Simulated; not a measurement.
# Cu2Rh2La2, PBE +U with spin-orbit coupling: a self-consistent calculation at fixed positions

Program: an electronic-structure code (development build), plane waves with its own PAW datasets. The cell is a known structure type with other elements put in, then strained and with its atoms displaced. It was generated, and needn't be a real material.

## Input

Lengths are in Å, energies in eV and positions fractional. Keys for the starting density, mixing and convergence are left out.

```yaml
crystal:
  lattice:
    - [-0.048322, 3.920465, -0.0036]
    - [3.845474, -0.048322, -0.016035]
    - [1.927203, 1.942499, -7.077743]
  atoms:
    - { symbol: Cu, position: [0.98996, 0.973705, 0.993381], spin: 1, spin_axis: [0.25397, 0.25599, -0.93272] }
    - { symbol: Cu, position: [0.750137, 0.263078, 0.496902], spin: 1, spin_axis: [0.25397, 0.25599, -0.93272] }
    - { symbol: Rh, position: [0.171895, 0.154226, 0.669093], spin: 1, spin_axis: [0.25397, 0.25599, -0.93272] }
    - { symbol: Rh, position: [0.940607, 0.369619, 0.167178], spin: 1, spin_axis: [0.25397, 0.25599, -0.93272] }
    - { symbol: La, position: [0.561058, 0.579229, 0.815077] }
    - { symbol: La, position: [0.374191, 0.837844, 0.338668] }
kpoints:
  mp_grid: { grid: [5, 5, 3], shift: [0.5, 0.5, 0.0] }
magnetization:
  noncollinear: true
  spin_orbit: true
scf:
  occupations: { method: cold, width: 0.185 }
hamiltonian:
  pseudopotentials: { kind: paw_fr }
  xc: pbe
  hubbard:
    projectors: all-electron-ortho-atomic
    sites:
      - { species: Cu, l: d, u_eff: 6.31 }
      - { species: Rh, l: d, u_eff: 1.91 }
basis:
  ecutwfc: 420
```

## Result

- Free energy: -38567.7942 eV per cell, -6427.9657 eV per atom (its zero depends on the PAW datasets)
- Energy extrapolated to zero smearing: -38567.7888 eV per cell
- Valence electrons: 94
- k-points at the start of the run: 75
- Spin: spinor wavefunctions, with every site's spin moment under 0.01 μB

Electrons near each atom are the smooth valence density's integral over a sphere (radii in Å: Cu 1.40, Rh 1.40, La 1.40). The spheres may overlap, only waves up to 11 Å⁻¹ are summed, and the values aren't ionic charges.

| Atom | Electrons |
|---|---|
| Cu 1 | 19.27 |
| Cu 2 | 19.28 |
| Rh 3 | 16.75 |
| Rh 4 | 16.66 |
| La 5 | 8.36 |
| La 6 | 8.37 |

Eigenvalues of the Hubbard occupation matrices (spin and orbital together):

- Cu 1 3d: 0.97 0.97 0.97 0.97 0.98 0.98 0.98 0.98 0.98 0.98
- Cu 2 3d: 0.97 0.97 0.97 0.97 0.98 0.98 0.98 0.98 0.98 0.98
- Rh 3 4d: 0.84 0.84 0.84 0.84 0.85 0.85 0.88 0.88 0.89 0.89
- Rh 4 4d: 0.84 0.84 0.84 0.84 0.86 0.86 0.88 0.88 0.89 0.89

Long-wave Fourier components of the smooth valence density, as its integral over the cell times exp(-iG·r), in electrons:

| h k l | d, Å | Re | Im |
|---|---|---|---|
| 0 0 1 | 7.068 | -1.02 | 1.10 |
| 1 0 1 | 3.779 | 27.7 | -10.0 |
| 1 0 0 | 3.775 | 24.6 | 8.49 |
| 0 1 1 | 3.717 | 7.99 | 25.0 |
| 0 1 0 | 3.702 | 10.9 | -25.5 |
| 0 0 2 | 3.534 | 12.7 | -10.6 |
| 1 0 2 | 3.016 | 6.77 | 1.69 |
| 1 0 -1 | 3.010 | 8.97 | -0.23 |
| 0 1 2 | 2.991 | -3.33 | -4.72 |
| 0 1 -1 | 2.967 | 4.82 | 8.99 |
| 1 -1 0 | 2.779 | 0.97 | 1.81 |
| 1 1 1 | 2.711 | -0.34 | 5.44 |
| 1 -1 -1 | 2.591 | 16.3 | -19.5 |
| 1 -1 1 | 2.583 | 25.7 | 23.5 |

This state isn't known to be the ground state.
